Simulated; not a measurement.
# Pt8Eu2B2, r2SCAN: a self-consistent calculation at fixed positions

Program: an electronic-structure code (development build), plane waves with its own PAW datasets. The cell is strained, with displaced atoms. It was generated, and needn't be a real material.

## Input

Lengths are in Å, energies in eV and positions fractional. Keys for the starting density, mixing and convergence are left out.

```yaml
crystal:
  lattice:
    - [2.849655, 4.915848, -0.007504]
    - [-2.832927, 4.90619, -0.000615]
    - [-0.009124, -0.006209, 7.509996]
  atoms:
    - { symbol: Pt, position: [0.50563, 0.499838, 0.297053] }
    - { symbol: Pt, position: [0.506286, 0.002627, 0.307691] }
    - { symbol: Pt, position: [0.994666, 0.496158, 0.300841] }
    - { symbol: Pt, position: [0.002564, 0.493879, 0.693707] }
    - { symbol: Pt, position: [0.500722, 0.991236, 0.695955] }
    - { symbol: Pt, position: [0.504711, 0.489949, 0.687437] }
    - { symbol: Eu, position: [0.003594, 0.007163, 0.498315] }
    - { symbol: Pt, position: [0.326429, 0.330003, 0.996956] }
    - { symbol: Pt, position: [0.662653, 0.667492, 0.999191] }
    - { symbol: Eu, position: [0.996164, 0.003598, 0.00033] }
    - { symbol: B, position: [0.337609, 0.323208, 0.496504] }
    - { symbol: B, position: [0.670089, 0.662097, 0.493759] }
kpoints:
  mp_grid: { grid: [4, 4, 3], shift: [0.0, 0.0, 0.5] }
magnetization:
  spin_polarized: false
scf:
  occupations: { method: gaussian, width: 0.0171 }
  lower_state_search: standard
hamiltonian:
  pseudopotentials: { kind: paw }
  xc: r2scan
basis:
  ecutwfc: 500
```

## Result

- Free energy: -118162.0480 eV per cell, -9846.8373 eV per atom (its zero depends on the PAW datasets)
- Energy extrapolated to zero smearing: -118162.0471 eV per cell
- Valence electrons: 184
- k-points at the start of the run: 26
- Spin: not polarised

Electrons near each atom are the smooth valence density's integral over a sphere (radii in Å: Pt 1.40, Eu 1.40, B 1.15). The spheres may overlap, only waves up to 11 Å⁻¹ are summed, and the values aren't ionic charges.

| Atom | Electrons |
|---|---|
| Pt 1 | 17.14 |
| Pt 2 | 17.19 |
| Pt 3 | 17.15 |
| Pt 4 | 17.12 |
| Pt 5 | 17.14 |
| Pt 6 | 17.14 |
| Eu 7 | 14.66 |
| Pt 8 | 16.93 |
| Pt 9 | 16.94 |
| Eu 10 | 14.54 |
| B 11 | 3.12 |
| B 12 | 3.15 |

Long-wave Fourier components of the smooth valence density, as its integral over the cell times exp(-iG·r), in electrons:

| h k l | d, Å | Re | Im |
|---|---|---|---|
| 0 0 1 | 7.510 | -5.52 | -0.55 |
| 1 0 0 | 4.926 | -20.0 | 1.44 |
| 0 1 0 | 4.911 | -19.8 | -2.43 |
| 1 1 0 | 4.911 | -20.8 | -2.70 |
| 1 0 -1 | 4.125 | -3.38 | -0.45 |
| 1 0 1 | 4.113 | -0.62 | -0.60 |
| 1 1 -1 | 4.113 | -2.89 | 1.25 |
| 0 1 1 | 4.113 | -2.48 | 1.18 |
| 0 1 -1 | 4.108 | -2.94 | 0.24 |
| 1 1 1 | 4.107 | -3.21 | -0.15 |
| 0 0 2 | 3.755 | -7.22 | -1.14 |
| 1 0 -2 | 2.990 | 23.6 | -1.88 |
| 1 1 -2 | 2.985 | 23.4 | 1.20 |
| 0 1 2 | 2.985 | 24.3 | 2.30 |

This state isn't known to be the ground state.
